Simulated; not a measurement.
# PdI2Cs2Br4, PBE: a self-consistent calculation at fixed positions

Program: an electronic-structure code (development build), plane waves with its own PAW datasets. The cell is strained, with displaced atoms. It was generated, and needn't be a real material.

## Input

Lengths are in Å, energies in eV and positions fractional. Keys for the starting density, mixing and convergence are left out.

```yaml
crystal:
  lattice:
    - [-4.212517, 4.339339, 4.557592]
    - [4.279384, -4.269746, 4.555044]
    - [4.331401, 4.388629, -4.492562]
  atoms:
    - { symbol: Pd, position: [0.011593, 0.002351, 0.012022] }
    - { symbol: I, position: [0.346196, 0.346422, 0.009596] }
    - { symbol: I, position: [0.657994, 0.643354, 0.000453] }
    - { symbol: Cs, position: [0.744466, 0.243585, 0.494074] }
    - { symbol: Cs, position: [0.251353, 0.747381, 0.495226] }
    - { symbol: Br, position: [0.171735, 0.181682, 0.386359] }
    - { symbol: Br, position: [0.195146, 0.789371, 0.000213] }
    - { symbol: Br, position: [0.806771, 0.804806, 0.606391] }
    - { symbol: Br, position: [0.786434, 0.192752, 0.983869] }
kpoints:
  mp_grid: { grid: [3, 3, 3], shift: [0.5, 0.0, 0.0] }
magnetization:
  spin_polarized: false
scf:
  occupations: { method: cold, width: 0.1317 }
hamiltonian:
  pseudopotentials: { kind: paw }
  xc: pbe
basis:
  ecutwfc: 420
```

## Result

- Free energy: -44481.4137 eV per cell, -4942.3793 eV per atom (its zero depends on the PAW datasets)
- Energy extrapolated to zero smearing: -44481.4137 eV per cell
- Valence electrons: 98
- k-points at the start of the run: 14
- Spin: not polarised

Electrons near each atom are the smooth valence density's integral over a sphere (radii in Å: Pd 1.40, I 1.40, Cs 1.40, Br 1.40). The spheres may overlap, only waves up to 11 Å⁻¹ are summed, and the values aren't ionic charges.

| Atom | Electrons |
|---|---|
| Pd 1 | 17.35 |
| I 2 | 15.01 |
| I 3 | 15.01 |
| Cs 4 | 6.68 |
| Cs 5 | 6.68 |
| Br 6 | 6.17 |
| Br 7 | 6.12 |
| Br 8 | 6.07 |
| Br 9 | 6.06 |

Long-wave Fourier components of the smooth valence density, as its integral over the cell times exp(-iG·r), in electrons:

| h k l | d, Å | Re | Im |
|---|---|---|---|
| 1 0 0 | 6.349 | 7.24 | -0.40 |
| 0 1 0 | 6.302 | 6.39 | -0.41 |
| 0 1 -1 | 6.255 | 5.33 | -0.05 |
| 1 0 -1 | 6.213 | 7.34 | -0.09 |
| 0 0 1 | 6.213 | 34.8 | -2.21 |
| 1 -1 0 | 6.046 | 34.0 | -1.78 |
| 1 1 -1 | 4.556 | 13.3 | 0.68 |
| 1 -1 1 | 4.362 | 35.1 | -4.42 |
| 1 -1 -1 | 4.304 | 35.1 | -0.26 |
| 1 1 0 | 3.711 | 16.1 | -0.68 |
| 2 0 -1 | 3.639 | 13.1 | -0.62 |
| 1 0 1 | 3.639 | -5.50 | -1.79 |
| 0 2 -1 | 3.638 | 15.1 | 0.15 |
| 1 1 -2 | 3.638 | 13.4 | -0.43 |

This state isn't known to be the ground state.
